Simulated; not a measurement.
# Fe2Si2F6, a composed functional: a self-consistent calculation at fixed positions

Program: an electronic-structure code (development build), plane waves with its own PAW datasets. The cell is a known structure type with other elements put in, at an estimated volume. It was generated, and needn't be a real material.

## Input

Lengths are in Å, energies in eV and positions fractional. Keys for the starting density, mixing and convergence are left out.

```yaml
crystal:
  lattice:
    - [5.18531337, 0.0, 0.0]
    - [-2.59265669, 4.49061949, 0.0]
    - [-2.59265669, 1.49687283, 5.6660133]
  atoms:
    - { symbol: Fe, position: [0.0, 0.0, 0.0] }
    - { symbol: Fe, position: [0.5, 0.5, 0.5] }
    - { symbol: Si, position: [0.25, 0.75, 0.75] }
    - { symbol: Si, position: [0.75, 0.25, 0.25] }
    - { symbol: F, position: [0.52427, 0.75, 0.75] }
    - { symbol: F, position: [0.25, 0.02427, 0.75] }
    - { symbol: F, position: [0.97573, 0.47573, 0.75] }
    - { symbol: F, position: [0.47573, 0.25, 0.25] }
    - { symbol: F, position: [0.75, 0.97573, 0.25] }
    - { symbol: F, position: [0.02427, 0.52427, 0.25] }
kpoints:
  mp_grid: { grid: [4, 4, 3], shift: [0.5, 0.5, 0.5] }
magnetization:
  spin_polarized: false
scf:
  occupations: { method: fermi_dirac }
  lower_state_search: "off"
hamiltonian:
  pseudopotentials: { kind: paw }
  xc: { exchange: { pbe: 0.78, rpbe: 0.22 }, correlation: pbe }
basis:
  ecutwfc: 420
```

## Result

- Free energy: -15071.0457 eV per cell, -1507.1046 eV per atom (its zero depends on the PAW datasets)
- Energy extrapolated to zero smearing: -15070.7877 eV per cell
- Valence electrons: 82
- k-points at the start of the run: 16
- Spin: not polarised

Electrons near each atom are the smooth valence density's integral over a sphere (radii in Å: Fe 1.40, Si 1.40, F 0.96). The spheres may overlap, only waves up to 11 Å⁻¹ are summed, and the values aren't ionic charges.

| Atom | Electrons |
|---|---|
| Fe 1 | 15.13 |
| Fe 2 | 15.13 |
| Si 3 | 10.41 |
| Si 4 | 10.41 |
| F 5 | 6.92 |
| F 6 | 6.92 |
| F 7 | 6.92 |
| F 8 | 6.92 |
| F 9 | 6.92 |
| F 10 | 6.92 |

Long-wave Fourier components of the smooth valence density, as its integral over the cell times exp(-iG·r), in electrons:

| h k l | d, Å | Re | Im |
|---|---|---|---|
| 1 0 -1 | 3.970 | 14.2 | 0.00 |
| 0 1 1 | 3.970 | 14.2 | 0.00 |
| 1 -1 0 | 3.970 | 14.2 | 0.00 |
| 1 -1 -2 | 3.087 | 32.9 | 0.00 |
| 0 1 -1 | 3.087 | 32.9 | 0.00 |
| 1 0 1 | 3.087 | 32.9 | 0.00 |
| 0 0 2 | 2.833 | -10.4 | 0.00 |
| 1 1 0 | 2.593 | 9.88 | 0.00 |
| 1 -2 -1 | 2.593 | 9.88 | 0.00 |
| 2 -1 -1 | 2.593 | 9.88 | 0.00 |
| 1 1 1 | 2.358 | 21.0 | 0.00 |
| 1 1 -1 | 2.358 | -21.0 | 0.00 |
| 2 -1 0 | 2.358 | -21.0 | 0.00 |
| 2 -1 -2 | 2.358 | 21.0 | 0.00 |

This state isn't known to be the ground state.
